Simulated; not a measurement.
# CdO, r2SCAN: a self-consistent calculation at fixed positions

Program: an electronic-structure code (development build), plane waves with its own PAW datasets. The cell is strained, with displaced atoms. It was generated, and needn't be a real material.

## Input

Lengths are in Å, energies in eV and positions fractional. Keys for the starting density, mixing and convergence are left out.

```yaml
crystal:
  lattice:
    - [-0.007581, 2.428799, 2.386292]
    - [2.387356, 0.032492, 2.346219]
    - [2.424901, 2.42627, -0.005052]
  atoms:
    - { symbol: Cd, position: [0.992243, 0.978949, 0.029889] }
    - { symbol: O, position: [0.536259, 0.488089, 0.501607] }
kpoints:
  mp_grid: { grid: [6, 7, 6], shift: [0.5, 0.0, 0.0] }
magnetization:
  spin_polarized: false
scf:
  occupations: { method: fermi_dirac }
  lower_state_search: "off"
hamiltonian:
  pseudopotentials: { kind: paw }
  xc: r2scan
basis:
  ecutwfc: 500
```

## Result

- Free energy: -8836.6071 eV per cell, -4418.3035 eV per atom (its zero depends on the PAW datasets)
- Energy extrapolated to zero smearing: -8836.6065 eV per cell
- Valence electrons: 26
- k-points at the start of the run: 126
- Spin: not polarised

Electrons near each atom are the smooth valence density's integral over a sphere (radii in Å: Cd 1.40, O 0.95). The spheres may overlap, only waves up to 11 Å⁻¹ are summed, and the values aren't ionic charges.

| Atom | Electrons |
|---|---|
| Cd 1 | 18.62 |
| O 2 | 5.60 |

Long-wave Fourier components of the smooth valence density, as the integral over the cell of the density times exp(-iG·r), in electrons:

| h k l | d, Å | Re | Im |
|---|---|---|---|
| 1 0 0 | 2.787 | 8.60 | 1.59 |
| 0 0 1 | 2.782 | 8.27 | -2.34 |
| 1 1 1 | 2.774 | 8.54 | 0.61 |
| 0 1 0 | 2.725 | 8.28 | 1.35 |
| 1 0 1 | 2.411 | 14.9 | -2.47 |
| 0 1 1 | 2.409 | 15.1 | -0.39 |
| 1 1 0 | 2.368 | 14.7 | 1.46 |
| 1 1 2 | 1.715 | 9.66 | -1.85 |
| 1 0 -1 | 1.705 | 9.49 | 1.26 |
| 2 1 1 | 1.702 | 9.54 | -0.56 |
| 1 -1 0 | 1.694 | 9.50 | -1.29 |
| 0 1 -1 | 1.677 | 9.09 | 2.47 |
| 1 2 1 | 1.673 | 9.37 | 0.71 |
| 0 1 2 | 1.462 | 3.83 | -1.44 |

This state isn't known to be the ground state.
